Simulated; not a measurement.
# O4Se4TiGd4, PBE: a self-consistent calculation at fixed positions

Program: an electronic-structure code (development build), plane waves with its own PAW datasets. The cell is disordered. It was generated, and needn't be a real material.

## Input

Lengths are in Å, energies in eV and positions fractional. Keys for the starting density, mixing and convergence are left out.

```yaml
crystal:
  lattice:
    - [6.505898, 0.408123, 0.543133]
    - [0.262555, 6.195896, 0.760599]
    - [-0.506233, 1.332214, 7.04248]
  atoms:
    - { symbol: O, position: [0.060804, 0.669232, 0.761567] }
    - { symbol: O, position: [0.947617, 0.280822, 0.898032] }
    - { symbol: Se, position: [0.110783, 0.941543, 0.493905] }
    - { symbol: Se, position: [0.604373, 0.427383, 0.818412] }
    - { symbol: Se, position: [0.200824, 0.021257, 0.068626] }
    - { symbol: Se, position: [0.958726, 0.987063, 0.807419] }
    - { symbol: Ti, position: [0.367245, 0.371564, 0.157578] }
    - { symbol: Gd, position: [0.101915, 0.40445, 0.540487] }
    - { symbol: Gd, position: [0.859883, 0.56322, 0.095641] }
    - { symbol: O, position: [0.220089, 0.737336, 0.940585] }
    - { symbol: O, position: [0.866455, 0.021271, 0.098896] }
    - { symbol: Gd, position: [0.504948, 0.997026, 0.754221] }
    - { symbol: Gd, position: [0.51361, 0.718212, 0.404914] }
kpoints:
  mp_grid: { grid: [3, 3, 3], shift: [0.0, 0.5, 0.0] }
magnetization:
  spin_polarized: false
scf:
  occupations: { method: fermi_dirac }
  lower_state_search: "off"
hamiltonian:
  pseudopotentials: { kind: paw }
  xc: pbe
basis:
  ecutwfc: 420
```

## Result

- Free energy: -63940.0515 eV per cell, -4918.4655 eV per atom (its zero depends on the PAW datasets)
- Energy extrapolated to zero smearing: -63938.3205 eV per cell
- Valence electrons: 172
- k-points at the start of the run: 14
- Spin: not polarised

Electrons near each atom are the smooth valence density's integral over a sphere (radii in Å: O 0.95, Se 1.40, Ti 1.40, Gd 1.40). The spheres may overlap, only waves up to 11 Å⁻¹ are summed, and the values aren't ionic charges.

| Atom | Electrons |
|---|---|
| O 1 | 5.51 |
| O 2 | 5.52 |
| Se 3 | 15.00 |
| Se 4 | 14.97 |
| Se 5 | 15.03 |
| Se 6 | 15.27 |
| Ti 7 | 10.49 |
| Gd 8 | 15.85 |
| Gd 9 | 15.81 |
| O 10 | 5.49 |
| O 11 | 5.44 |
| Gd 12 | 15.81 |
| Gd 13 | 15.84 |

Long-wave Fourier components of the smooth valence density, as its integral over the cell times exp(-iG·r), in electrons:

| h k l | d, Å | Re | Im |
|---|---|---|---|
| 0 0 1 | 6.853 | 15.8 | 21.2 |
| 1 0 0 | 6.498 | 17.6 | -15.5 |
| 0 1 0 | 5.922 | 8.57 | 7.26 |
| 0 1 1 | 5.342 | 8.88 | 3.89 |
| 1 0 -1 | 4.744 | 14.5 | 10.1 |
| 1 0 1 | 4.688 | -2.83 | 16.9 |
| 1 1 0 | 4.644 | 10.9 | -20.9 |
| 1 1 1 | 4.326 | -2.63 | 14.1 |
| 1 -1 0 | 4.152 | 12.8 | -13.7 |
| 1 -1 -1 | 3.953 | 0.31 | -12.9 |
| 0 1 -1 | 3.935 | -4.49 | -22.8 |
| 1 1 -1 | 3.494 | 18.2 | -6.66 |
| 0 1 2 | 3.447 | -15.7 | 9.70 |
| 0 0 2 | 3.427 | 8.21 | 0.30 |

This state isn't known to be the ground state.
